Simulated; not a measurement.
# PrB6, PBE: a self-consistent calculation at fixed positions

Program: an electronic-structure code (development build), plane waves with its own PAW datasets. The cell is strained, with displaced atoms. It was generated, and needn't be a real material.

## Input

Lengths are in Å, energies in eV and positions fractional. Keys for the starting density, mixing and convergence are left out.

```yaml
crystal:
  lattice:
    - [4.19356, -0.002895, -0.001329]
    - [-0.002895, 4.189482, -0.002894]
    - [-0.001329, -0.002894, 4.20179]
  atoms:
    - { symbol: Pr, position: [0.94979, 0.060594, 0.956856] }
    - { symbol: B, position: [0.517701, 0.559978, 0.274068] }
    - { symbol: B, position: [0.485292, 0.490907, 0.848478] }
    - { symbol: B, position: [0.235494, 0.4632, 0.440118] }
    - { symbol: B, position: [0.844178, 0.481837, 0.511051] }
    - { symbol: B, position: [0.510626, 0.271769, 0.446173] }
    - { symbol: B, position: [0.521871, 0.804663, 0.511087] }
kpoints:
  mp_grid: { grid: [4, 4, 4], shift: [0.0, 0.0, 0.0] }
magnetization:
  spin_polarized: false
scf:
  occupations: { method: fermi_dirac }
  lower_state_search: "off"
hamiltonian:
  pseudopotentials: { kind: paw }
  xc: pbe
basis:
  ecutwfc: 420
```

## Result

- Free energy: -7866.6175 eV per cell, -1123.8025 eV per atom (its zero depends on the PAW datasets)
- Energy extrapolated to zero smearing: -7866.4141 eV per cell
- Valence electrons: 31
- k-points at the start of the run: 36
- Spin: not polarised

Electrons near each atom are the smooth valence density's integral over a sphere (radii in Å: Pr 1.40, B 1.15). The spheres may overlap, only waves up to 11 Å⁻¹ are summed, and the values aren't ionic charges.

| Atom | Electrons |
|---|---|
| Pr 1 | 10.42 |
| B 2 | 4.58 |
| B 3 | 2.92 |
| B 4 | 4.05 |
| B 5 | 3.40 |
| B 6 | 4.12 |
| B 7 | 3.41 |

Long-wave Fourier components of the smooth valence density, as its integral over the cell times exp(-iG·r), in electrons:

| h k l | d, Å | Re | Im |
|---|---|---|---|
| 0 0 1 | 4.202 | 0.70 | 0.62 |
| 1 0 0 | 4.194 | 0.80 | 2.67 |
| 0 1 0 | 4.189 | -0.09 | -3.23 |
| 1 0 -1 | 2.969 | 7.13 | -0.70 |
| 0 1 -1 | 2.969 | 6.23 | -3.77 |
| 1 0 1 | 2.967 | 5.50 | 3.68 |
| 1 -1 0 | 2.966 | 6.07 | 4.35 |
| 0 1 1 | 2.965 | 7.25 | 0.63 |
| 1 1 0 | 2.962 | 6.64 | -0.58 |
| 1 -1 1 | 2.424 | 3.41 | 2.54 |
| 1 -1 -1 | 2.422 | 4.16 | 1.82 |
| 1 1 -1 | 2.422 | 4.81 | -1.06 |
| 1 1 1 | 2.419 | 5.34 | 0.54 |
| 0 0 2 | 2.101 | 3.77 | 3.20 |

This state isn't known to be the ground state.
